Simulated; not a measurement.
# Se4S2Sn2, r2SCAN: a self-consistent calculation at fixed positions

Program: an electronic-structure code (development build), plane waves with its own PAW datasets. The cell is a known structure type with other elements put in, at an estimated volume. It was generated, and needn't be a real material.

## Input

Lengths are in Å, energies in eV and positions fractional. Keys for the starting density, mixing and convergence are left out.

```yaml
crystal:
  lattice:
    - [3.454155, 0.0, 0.0]
    - [-1.727077, 2.991387, 0.0]
    - [0.0, 0.0, 18.050141]
  atoms:
    - { symbol: Se, position: [0.0, 0.0, 0.16] }
    - { symbol: Se, position: [0.0, 0.0, 0.66] }
    - { symbol: Se, position: [0.0, 0.0, 0.34] }
    - { symbol: Se, position: [0.0, 0.0, 0.84] }
    - { symbol: S, position: [0.3333, 0.6667, 0.25] }
    - { symbol: S, position: [0.6666, 0.3333, 0.75] }
    - { symbol: Sn, position: [0.0, 0.0, 0.0] }
    - { symbol: Sn, position: [0.0, 0.0, 0.5] }
kpoints:
  mp_grid: { grid: [6, 6, 1], shift: [0.0, 0.0, 0.0] }
magnetization:
  spin_polarized: false
scf:
  occupations: { method: fermi_dirac, width: 0.0139 }
  lower_state_search: "off"
hamiltonian:
  pseudopotentials: { kind: paw }
  xc: r2scan
basis:
  ecutwfc: 500
```

## Result

- Free energy: -35796.9315 eV per cell, -4474.6164 eV per atom (its zero depends on the PAW datasets)
- Energy extrapolated to zero smearing: -35796.9283 eV per cell
- Valence electrons: 104
- k-points at the start of the run: 13
- Spin: not polarised

Electrons near each atom are the smooth valence density's integral over a sphere (radii in Å: Se 1.40, S 1.32, Sn 1.40). The spheres may overlap, only waves up to 11 Å⁻¹ are summed, and the values aren't ionic charges.

| Atom | Electrons |
|---|---|
| Se 1 | 14.89 |
| Se 2 | 14.89 |
| Se 3 | 14.89 |
| Se 4 | 14.89 |
| S 5 | 5.20 |
| S 6 | 5.20 |
| Sn 7 | 12.02 |
| Sn 8 | 12.02 |

Long-wave Fourier components of the smooth valence density, as its integral over the cell times exp(-iG·r), in electrons:

| h k l | d, Å | Re | Im |
|---|---|---|---|
| 0 0 2 | 9.025 | -10.8 | 0.00 |
| 0 0 4 | 4.513 | -4.55 | 0.00 |
| 0 0 6 | 3.008 | 53.5 | 0.00 |
| 0 1 0 | 2.991 | 56.9 | 0.00 |
| 1 0 0 | 2.991 | 56.9 | 0.00 |
| 1 -1 0 | 2.991 | 56.9 | 0.00 |
| 0 1 1 | 2.951 | 4.21 | 0.00 |
| 0 1 -1 | 2.951 | -4.21 | 0.00 |
| 1 0 1 | 2.951 | -4.21 | 0.00 |
| 1 0 -1 | 2.951 | 4.21 | 0.00 |
| 1 -1 1 | 2.951 | 4.21 | 0.00 |
| 1 -1 -1 | 2.951 | -4.21 | 0.00 |
| 0 1 2 | 2.840 | -0.13 | 0.00 |
| 0 1 -2 | 2.840 | -0.13 | 0.00 |

This state isn't known to be the ground state.
